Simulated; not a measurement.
# Te4Tb2, PBE: a self-consistent calculation at fixed positions

Program: an electronic-structure code (development build), plane waves with its own PAW datasets. The cell is a known structure type with other elements put in, at an estimated volume. It was generated, and needn't be a real material.

## Input

Lengths are in Å, energies in eV and positions fractional. Keys for the starting density, mixing and convergence are left out.

```yaml
crystal:
  lattice:
    - [4.48408324, 0.0, 0.0]
    - [0.0, 4.48408324, 0.0]
    - [0.0, 0.0, 9.03115661]
  atoms:
    - { symbol: Te, position: [0.0, 0.0, 0.0] }
    - { symbol: Te, position: [0.5, 0.5, 0.0] }
    - { symbol: Te, position: [0.5, 0.0, 0.638] }
    - { symbol: Te, position: [0.0, 0.5, 0.362] }
    - { symbol: Tb, position: [0.5, 0.0, 0.275] }
    - { symbol: Tb, position: [0.0, 0.5, 0.725] }
kpoints:
  mp_grid: { grid: [4, 4, 2], shift: [0.5, 0.5, 0.5] }
magnetization:
  spin_polarized: true
scf:
  occupations: { method: fermi_dirac }
hamiltonian:
  pseudopotentials: { kind: paw }
  xc: pbe
basis:
  ecutwfc: 420
```

## Result

- Free energy: -47814.5897 eV per cell, -7969.0983 eV per atom (its zero depends on the PAW datasets)
- Energy extrapolated to zero smearing: -47814.4282 eV per cell
- Valence electrons: 102
- k-points at the start of the run: 16 (the crystal's symmetry wasn't imposed)
- Spin: collinear
- Total spin moment of the cell: about 11.5 μB

Electrons near each atom are the smooth valence density's integral over a sphere (radii in Å: Te 1.40, Tb 1.40). The spheres may overlap, only waves up to 11 Å⁻¹ are summed, and the values aren't ionic charges. The spin moments are the program's own, from other spheres that don't overlap.

| Atom | Electrons | Spin moment, μB |
|---|---|---|
| Te 1 | 14.08 | -0.03 |
| Te 2 | 14.08 | -0.03 |
| Te 3 | 14.17 | 0.00 |
| Te 4 | 14.17 | 0.00 |
| Tb 5 | 16.64 | 5.75 |
| Tb 6 | 16.64 | 5.75 |

Long-wave Fourier components of the smooth valence density, as its integral over the cell times exp(-iG·r), in electrons:

| h k l | d, Å | Re | Im |
|---|---|---|---|
| 0 0 1 | 9.031 | 4.89 | 0.00 |
| 0 0 2 | 4.516 | -7.32 | 0.00 |
| 0 1 1 | 4.016 | 0.00 | -9.55 |
| 0 1 -1 | 4.016 | 0.00 | 9.55 |
| 1 0 1 | 4.016 | 0.00 | 9.55 |
| 1 0 -1 | 4.016 | 0.00 | -9.55 |
| 0 1 2 | 3.182 | 0.00 | -12.2 |
| 0 1 -2 | 3.182 | 0.00 | 12.2 |
| 1 0 2 | 3.182 | 0.00 | 12.2 |
| 1 0 -2 | 3.182 | 0.00 | -12.2 |
| 1 1 0 | 3.171 | -24.0 | 0.00 |
| 1 -1 0 | 3.171 | -24.0 | 0.00 |
| 0 0 3 | 3.010 | 45.2 | 0.00 |
| 1 1 1 | 2.992 | 34.5 | 0.00 |

This state isn't known to be the ground state. An open f shell has many self-consistent states, and a run often ends in a higher one.
